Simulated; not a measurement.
# Pt2Tl4, PBEsol: a self-consistent calculation at fixed positions

Program: an electronic-structure code (development build), plane waves with its own PAW datasets. The cell is strained, with displaced atoms. It was generated, and needn't be a real material.

## Input

Lengths are in Å, energies in eV and positions fractional. Keys for the starting density, mixing and convergence are left out.

```yaml
crystal:
  lattice:
    - [-0.007297, 0.000741, 5.754125]
    - [3.514701, -3.530439, 2.872136]
    - [3.520307, 3.528748, -2.881081]
  atoms:
    - { symbol: Pt, position: [0.210484, 0.070428, 0.003622] }
    - { symbol: Pt, position: [0.78479, 0.018028, 0.038485] }
    - { symbol: Tl, position: [0.671431, 0.443028, 0.804005] }
    - { symbol: Tl, position: [0.139729, 0.18631, 0.458264] }
    - { symbol: Tl, position: [0.380792, 0.475651, 0.191872] }
    - { symbol: Tl, position: [0.848937, 0.789875, 0.482622] }
kpoints:
  mp_grid: { grid: [4, 4, 4], shift: [0.0, 0.5, 0.0] }
magnetization:
  spin_polarized: false
scf:
  occupations: { method: cold, width: 0.0109 }
  lower_state_search: "off"
hamiltonian:
  pseudopotentials: { kind: paw }
  xc: pbesol
basis:
  ecutwfc: 420
```

## Result

- Free energy: -69949.5577 eV per cell, -11658.2596 eV per atom (its zero depends on the PAW datasets)
- Energy extrapolated to zero smearing: -69949.5577 eV per cell
- Valence electrons: 88
- k-points at the start of the run: 32
- Spin: not polarised

Electrons near each atom are the smooth valence density's integral over a sphere (radii in Å: Pt 1.40, Tl 1.40). The spheres may overlap, only waves up to 11 Å⁻¹ are summed, and the values aren't ionic charges.

| Atom | Electrons |
|---|---|
| Pt 1 | 16.97 |
| Pt 2 | 16.95 |
| Tl 3 | 11.37 |
| Tl 4 | 11.37 |
| Tl 5 | 11.31 |
| Tl 6 | 11.25 |

Long-wave Fourier components of the smooth valence density, as its integral over the cell times exp(-iG·r), in electrons:

| h k l | d, Å | Re | Im |
|---|---|---|---|
| 0 1 0 | 4.984 | 15.3 | -12.6 |
| 0 0 1 | 4.982 | 16.5 | -7.49 |
| 1 0 0 | 4.461 | 6.73 | 2.37 |
| 1 1 -1 | 4.460 | 2.14 | -1.35 |
| 1 0 -1 | 4.460 | 3.11 | 0.30 |
| 1 1 0 | 4.449 | 4.42 | -0.48 |
| 0 1 -1 | 3.530 | 12.9 | -4.74 |
| 0 1 1 | 3.518 | 12.8 | -12.6 |
| 2 1 -1 | 2.877 | 5.63 | 0.75 |
| 1 -1 0 | 2.768 | 25.4 | -0.85 |
| 1 1 -2 | 2.767 | -23.7 | 1.36 |
| 1 2 -1 | 2.765 | 12.2 | 3.03 |
| 1 -1 -1 | 2.765 | -13.7 | 8.31 |
| 1 0 1 | 2.765 | -13.3 | -0.84 |

This state isn't known to be the ground state.
